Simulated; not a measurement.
# Ni3Se2, a composed functional: a self-consistent calculation at fixed positions

Program: an electronic-structure code (development build), plane waves with its own PAW datasets. The cell is disordered. It was generated, and needn't be a real material.

## Input

Lengths are in Å, energies in eV and positions fractional. Keys for the starting density, mixing and convergence are left out.

```yaml
crystal:
  lattice:
    - [4.137605, -0.26763, 0.029192]
    - [0.344982, 4.32701, -0.083807]
    - [-0.027633, 0.122412, 4.277466]
  atoms:
    - { symbol: Ni, position: [0.576851, 0.946728, 0.820444] }
    - { symbol: Ni, position: [0.438016, 0.554122, 0.207763] }
    - { symbol: Ni, position: [0.064117, 0.155954, 0.05218] }
    - { symbol: Se, position: [0.854546, 0.376833, 0.559744] }
    - { symbol: Se, position: [0.087325, 0.86906, 0.542379] }
kpoints:
  mp_grid: { grid: [4, 4, 4], shift: [0.5, 0.5, 0.0] }
magnetization:
  spin_polarized: false
scf:
  occupations: { method: fermi_dirac }
  lower_state_search: "off"
hamiltonian:
  pseudopotentials: { kind: paw }
  xc:
    exchange: { pbe: { weight: 1.0, kappa: 1.235, mu: 0.1424 } }
    correlation: lda
basis:
  ecutwfc: 420
```

## Result

- Free energy: -28453.8860 eV per cell, -5690.7772 eV per atom (its zero depends on the PAW datasets)
- Energy extrapolated to zero smearing: -28453.8043 eV per cell
- Valence electrons: 86
- k-points at the start of the run: 32
- Spin: not polarised

Electrons near each atom are the smooth valence density's integral over a sphere (radii in Å: Ni 1.38, Se 1.40). The spheres may overlap, only waves up to 11 Å⁻¹ are summed, and the values aren't ionic charges.

| Atom | Electrons |
|---|---|
| Ni 1 | 17.75 |
| Ni 2 | 17.53 |
| Ni 3 | 17.78 |
| Se 4 | 15.37 |
| Se 5 | 15.46 |

Long-wave Fourier components of the smooth valence density, as its integral over the cell times exp(-iG·r), in electrons:

| h k l | d, Å | Re | Im |
|---|---|---|---|
| 0 1 0 | 4.341 | 8.26 | -2.20 |
| 0 0 1 | 4.279 | 0.98 | 2.18 |
| 1 0 0 | 4.146 | 4.91 | -1.28 |
| 0 1 1 | 3.061 | 6.93 | 12.6 |
| 0 1 -1 | 3.034 | 12.1 | -29.1 |
| 1 1 0 | 3.021 | 14.4 | -18.6 |
| 1 0 -1 | 2.980 | 2.42 | -8.28 |
| 1 -1 0 | 2.976 | 3.66 | 14.3 |
| 1 0 1 | 2.975 | -25.6 | -4.16 |
| 1 1 1 | 2.474 | -11.8 | -25.0 |
| 1 1 -1 | 2.462 | -7.43 | 16.5 |
| 1 -1 -1 | 2.451 | 10.5 | 44.8 |
| 1 -1 1 | 2.435 | 20.1 | -0.23 |
| 0 2 0 | 2.171 | 12.9 | 6.46 |

This state isn't known to be the ground state.
